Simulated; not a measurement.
# Al8P7Si, r2SCAN: a self-consistent calculation at fixed positions

Program: an electronic-structure code (development build), plane waves with its own PAW datasets. The cell is a crystal's, with a point defect. It was generated, and needn't be a real material.

## Input

Lengths are in Å, energies in eV and positions fractional. Keys for the starting density, mixing and convergence are left out.

```yaml
crystal:
  lattice:
    - [0.0, 5.41769378, 5.41769378]
    - [5.41769378, 0.0, 5.41769378]
    - [5.41769378, 5.41769378, 0.0]
  atoms:
    - { symbol: Al, position: [0.0, 0.0, 0.0] }
    - { symbol: Al, position: [0.0, 0.0, 0.5] }
    - { symbol: Al, position: [0.0, 0.5, 0.0] }
    - { symbol: Al, position: [0.0, 0.5, 0.5] }
    - { symbol: Al, position: [0.5, 0.0, 0.0] }
    - { symbol: Al, position: [0.5, 0.0, 0.5] }
    - { symbol: Al, position: [0.5, 0.5, 0.0] }
    - { symbol: Al, position: [0.5, 0.5, 0.5] }
    - { symbol: P, position: [0.125, 0.125, 0.125] }
    - { symbol: P, position: [0.125, 0.125, 0.625] }
    - { symbol: P, position: [0.125, 0.625, 0.125] }
    - { symbol: P, position: [0.125, 0.625, 0.625] }
    - { symbol: P, position: [0.625, 0.125, 0.125] }
    - { symbol: P, position: [0.625, 0.125, 0.625] }
    - { symbol: P, position: [0.625, 0.625, 0.125] }
    - { symbol: Si, position: [0.625, 0.625, 0.625], spin: 1.0 }
kpoints:
  mp_grid: { grid: [3, 3, 3], shift: [0.0, 0.0, 0.0] }
magnetization:
  spin_polarized: true
scf:
  occupations: { method: fermi_dirac }
hamiltonian:
  pseudopotentials: { kind: paw }
  xc: r2scan
basis:
  ecutwfc: 500
```

## Result

- Free energy: -10285.2444 eV per cell, -642.8278 eV per atom (its zero depends on the PAW datasets)
- Energy extrapolated to zero smearing: -10285.1747 eV per cell
- Valence electrons: 63
- k-points at the start of the run: 4
- Spin: collinear, with every site's spin moment under 0.01 μB

Electrons near each atom are the smooth valence density's integral over a sphere (radii in Å: Al 1.40, P 1.39, Si 1.40). The spheres may overlap, only waves up to 11 Å⁻¹ are summed, and the values aren't ionic charges.

| Atom | Electrons |
|---|---|
| Al 1 | 2.37 |
| Al 2 | 2.37 |
| Al 3 | 2.37 |
| Al 4 | 2.40 |
| Al 5 | 2.37 |
| Al 6 | 2.40 |
| Al 7 | 2.40 |
| Al 8 | 2.40 |
| P 9 | 4.84 |
| P 10 | 4.83 |
| P 11 | 4.83 |
| P 12 | 4.83 |
| P 13 | 4.83 |
| P 14 | 4.83 |
| P 15 | 4.83 |
| Si 16 | 3.65 |

Long-wave Fourier components of the smooth valence density, as its integral over the cell times exp(-iG·r), in electrons:

| h k l | d, Å | Re | Im |
|---|---|---|---|
| 1 1 1 | 6.256 | -0.62 | -0.64 |
| 0 0 1 | 6.256 | 0.62 | -0.64 |
| 0 1 0 | 6.256 | 0.62 | -0.64 |
| 1 0 0 | 6.256 | 0.62 | -0.64 |
| 0 1 1 | 5.418 | 0.00 | 0.88 |
| 1 0 1 | 5.418 | 0.00 | 0.88 |
| 1 1 0 | 5.418 | 0.00 | 0.88 |
| 1 2 1 | 3.831 | 0.82 | 0.00 |
| 2 1 1 | 3.831 | 0.82 | 0.00 |
| 0 1 -1 | 3.831 | -0.82 | 0.00 |
| 1 0 -1 | 3.831 | -0.82 | 0.00 |
| 1 1 2 | 3.831 | 0.82 | 0.00 |
| 1 -1 0 | 3.831 | -0.82 | 0.00 |
| 0 1 2 | 3.267 | -0.56 | -0.55 |

This state isn't known to be the ground state.
